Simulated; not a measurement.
# NaPb3, PBE: a self-consistent calculation at fixed positions

Program: an electronic-structure code (development build), plane waves with its own PAW datasets. The cell is strained, with displaced atoms. It was generated, and needn't be a real material.

## Input

Lengths are in Å, energies in eV and positions fractional. Keys for the starting density, mixing and convergence are left out.

```yaml
crystal:
  lattice:
    - [4.910677, 0.014292, -0.036118]
    - [0.014292, 4.910222, 0.106348]
    - [-0.036118, 0.106348, 4.871858]
  atoms:
    - { symbol: Na, position: [0.009916, 0.971602, 0.041786] }
    - { symbol: Pb, position: [0.981864, 0.483272, 0.513218] }
    - { symbol: Pb, position: [0.46886, 0.992726, 0.479295] }
    - { symbol: Pb, position: [0.520908, 0.478386, 0.008268] }
kpoints:
  mp_grid: { grid: [4, 4, 4], shift: [0.0, 0.0, 0.0] }
magnetization:
  spin_polarized: false
scf:
  occupations: { method: fermi_dirac }
  lower_state_search: "off"
hamiltonian:
  pseudopotentials: { kind: paw }
  xc: pbe
basis:
  ecutwfc: 420
```

## Result

- Free energy: -37206.0069 eV per cell, -9301.5017 eV per atom (its zero depends on the PAW datasets)
- Energy extrapolated to zero smearing: -37205.9732 eV per cell
- Valence electrons: 51
- k-points at the start of the run: 36
- Spin: not polarised

Electrons near each atom are the smooth valence density's integral over a sphere (radii in Å: Na 1.40, Pb 1.40). The spheres may overlap, only waves up to 11 Å⁻¹ are summed, and the values aren't ionic charges.

| Atom | Electrons |
|---|---|
| Na 1 | 8.28 |
| Pb 2 | 11.99 |
| Pb 3 | 11.99 |
| Pb 4 | 11.99 |

Long-wave Fourier components of the smooth valence density, as the integral over the cell of the density times exp(-iG·r), in electrons:

| h k l | d, Å | Re | Im |
|---|---|---|---|
| 1 0 0 | 4.910 | -2.82 | 0.05 |
| 0 1 0 | 4.907 | -3.01 | -0.72 |
| 0 0 1 | 4.868 | -3.15 | -3.07 |
| 0 1 1 | 3.534 | -1.50 | -2.66 |
| 1 0 -1 | 3.483 | -1.54 | 0.97 |
| 1 1 0 | 3.482 | -1.17 | -3.07 |
| 1 -1 0 | 3.460 | -1.95 | -5.27 |
| 1 0 1 | 3.431 | -2.18 | 1.76 |
| 0 1 -1 | 3.383 | -2.09 | 3.67 |
| 1 -1 -1 | 2.877 | 27.7 | -0.58 |
| 1 1 1 | 2.860 | 27.1 | 2.24 |
| 1 1 -1 | 2.805 | 26.3 | 5.60 |
| 1 -1 1 | 2.767 | 25.4 | -3.85 |
| 2 0 0 | 2.455 | 22.8 | 1.29 |

This state isn't known to be the ground state.
